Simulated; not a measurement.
# Li2P2Te6, r2SCAN: a self-consistent calculation at fixed positions

Program: an electronic-structure code (development build), plane waves with its own PAW datasets. The cell is a known structure type with other elements put in, at an estimated volume. It was generated, and needn't be a real material.

## Input

Lengths are in Å, energies in eV and positions fractional. Keys for the starting density, mixing and convergence are left out.

```yaml
crystal:
  lattice:
    - [6.186033, 3.899523, 0.0]
    - [6.186033, -3.899523, 0.0]
    - [4.224852, 0.0, -5.907373]
  atoms:
    - { symbol: Li, position: [0.2407, 0.7593, 0.0] }
    - { symbol: Li, position: [0.7593, 0.2407, 0.0] }
    - { symbol: P, position: [0.1539, 0.1539, 0.4194] }
    - { symbol: P, position: [0.8461, 0.8461, 0.5806] }
    - { symbol: Te, position: [0.7788, 0.2212, 0.5] }
    - { symbol: Te, position: [0.2212, 0.7788, 0.5] }
    - { symbol: Te, position: [0.1978, 0.1978, 0.6739] }
    - { symbol: Te, position: [0.8022, 0.8022, 0.3261] }
    - { symbol: Te, position: [0.3192, 0.3192, 0.0615] }
    - { symbol: Te, position: [0.6808, 0.6808, 0.9385] }
kpoints:
  mp_grid: { grid: [3, 3, 3], shift: [0.0, 0.0, 0.5] }
magnetization:
  spin_polarized: false
scf:
  occupations: { method: fermi_dirac }
  lower_state_search: "off"
hamiltonian:
  pseudopotentials: { kind: paw }
  xc: r2scan
basis:
  ecutwfc: 500
```

## Result

- Free energy: -43897.2854 eV per cell, -4389.7285 eV per atom (its zero depends on the PAW datasets)
- Energy extrapolated to zero smearing: -43897.2834 eV per cell
- Valence electrons: 112
- k-points at the start of the run: 10
- Spin: not polarised

Electrons near each atom are the smooth valence density's integral over a sphere (radii in Å: Li 1.40, P 1.39, Te 1.40). The spheres may overlap, only waves up to 11 Å⁻¹ are summed, and the values aren't ionic charges.

| Atom | Electrons |
|---|---|
| Li 1 | 2.51 |
| Li 2 | 2.51 |
| P 3 | 5.41 |
| P 4 | 5.41 |
| Te 5 | 14.28 |
| Te 6 | 14.28 |
| Te 7 | 14.34 |
| Te 8 | 14.34 |
| Te 9 | 14.38 |
| Te 10 | 14.38 |

Long-wave Fourier components of the smooth valence density, as its integral over the cell times exp(-iG·r), in electrons:

| h k l | d, Å | Re | Im |
|---|---|---|---|
| 0 1 0 | 6.165 | 6.84 | 0.00 |
| 1 0 0 | 6.165 | 6.84 | 0.00 |
| 0 0 1 | 5.907 | -16.0 | 0.00 |
| 1 1 1 | 5.871 | -7.00 | 0.00 |
| 0 1 1 | 5.315 | -11.8 | 0.00 |
| 1 0 1 | 5.315 | -11.8 | 0.00 |
| 1 1 0 | 5.032 | -9.35 | 0.00 |
| 1 -1 0 | 3.900 | 25.5 | 0.00 |
| 0 1 -1 | 3.663 | -26.9 | 0.00 |
| 1 0 -1 | 3.663 | -26.9 | 0.00 |
| 2 1 1 | 3.645 | 19.2 | 0.00 |
| 1 2 1 | 3.645 | 19.2 | 0.00 |
| 1 1 2 | 3.631 | 29.2 | 0.00 |
| 1 -1 1 | 3.254 | 20.8 | 0.00 |

This state isn't known to be the ground state.
